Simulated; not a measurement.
# Co2O2Cl2, a composed functional: a self-consistent calculation at fixed positions

Program: an electronic-structure code (development build), plane waves with its own PAW datasets. The cell is a known structure type with other elements put in, then strained and with its atoms displaced. It was generated, and needn't be a real material.

## Input

Lengths are in Å, energies in eV and positions fractional. Keys for the starting density, mixing and convergence are left out.

```yaml
crystal:
  lattice:
    - [3.855467, -0.045858, -0.019208]
    - [-0.097219, 8.061331, 0.002092]
    - [-0.016903, 0.000868, 3.290261]
  atoms:
    - { symbol: Co, position: [0.99492, 0.100305, 0.504024] }
    - { symbol: Co, position: [0.49222, 0.90267, 0.005643] }
    - { symbol: O, position: [0.999691, 0.918835, 0.993902] }
    - { symbol: O, position: [0.503688, 0.087174, 0.507521] }
    - { symbol: Cl, position: [0.994356, 0.309358, 0.002915] }
    - { symbol: Cl, position: [0.492165, 0.696654, 0.499272] }
kpoints:
  mp_grid: { grid: [5, 3, 6], shift: [0.0, 0.0, 0.0] }
magnetization:
  spin_polarized: false
scf:
  occupations: { method: cold, width: 0.0811 }
  lower_state_search: "off"
hamiltonian:
  pseudopotentials: { kind: paw }
  xc:
    exchange: { pbe: { weight: 1.0, kappa: 0.536, mu: 0.2428 } }
    correlation: pbe
basis:
  ecutwfc: 420
```

## Result

- Free energy: -13553.4300 eV per cell, -2258.9050 eV per atom (its zero depends on the PAW datasets)
- Energy extrapolated to zero smearing: -13553.4314 eV per cell
- Valence electrons: 60
- k-points at the start of the run: 46
- Spin: not polarised

Electrons near each atom are the smooth valence density's integral over a sphere (radii in Å: Co 1.39, O 0.95, Cl 1.28). The spheres may overlap, only waves up to 11 Å⁻¹ are summed, and the values aren't ionic charges.

| Atom | Electrons |
|---|---|
| Co 1 | 16.81 |
| Co 2 | 16.82 |
| O 3 | 5.55 |
| O 4 | 5.55 |
| Cl 5 | 6.12 |
| Cl 6 | 6.13 |

Long-wave Fourier components of the smooth valence density, as its integral over the cell times exp(-iG·r), in electrons:

| h k l | d, Å | Re | Im |
|---|---|---|---|
| 0 1 0 | 8.060 | 31.7 | -0.35 |
| 0 2 0 | 4.030 | 6.71 | -0.08 |
| 1 0 0 | 3.854 | 0.01 | -0.17 |
| 1 -1 0 | 3.510 | -1.20 | 18.3 |
| 1 1 0 | 3.445 | 0.81 | -18.2 |
| 0 0 1 | 3.290 | 0.00 | 0.17 |
| 0 1 1 | 3.046 | 0.52 | 12.6 |
| 0 1 -1 | 3.046 | -0.33 | 12.1 |
| 1 -2 0 | 2.819 | -0.84 | 11.6 |
| 1 2 0 | 2.753 | 0.83 | -11.6 |
| 0 3 0 | 2.687 | -1.85 | -0.09 |
| 0 2 1 | 2.549 | 1.50 | 31.8 |
| 0 2 -1 | 2.548 | 0.07 | 31.5 |
| 1 0 -1 | 2.515 | -9.77 | -1.41 |

This state isn't known to be the ground state.
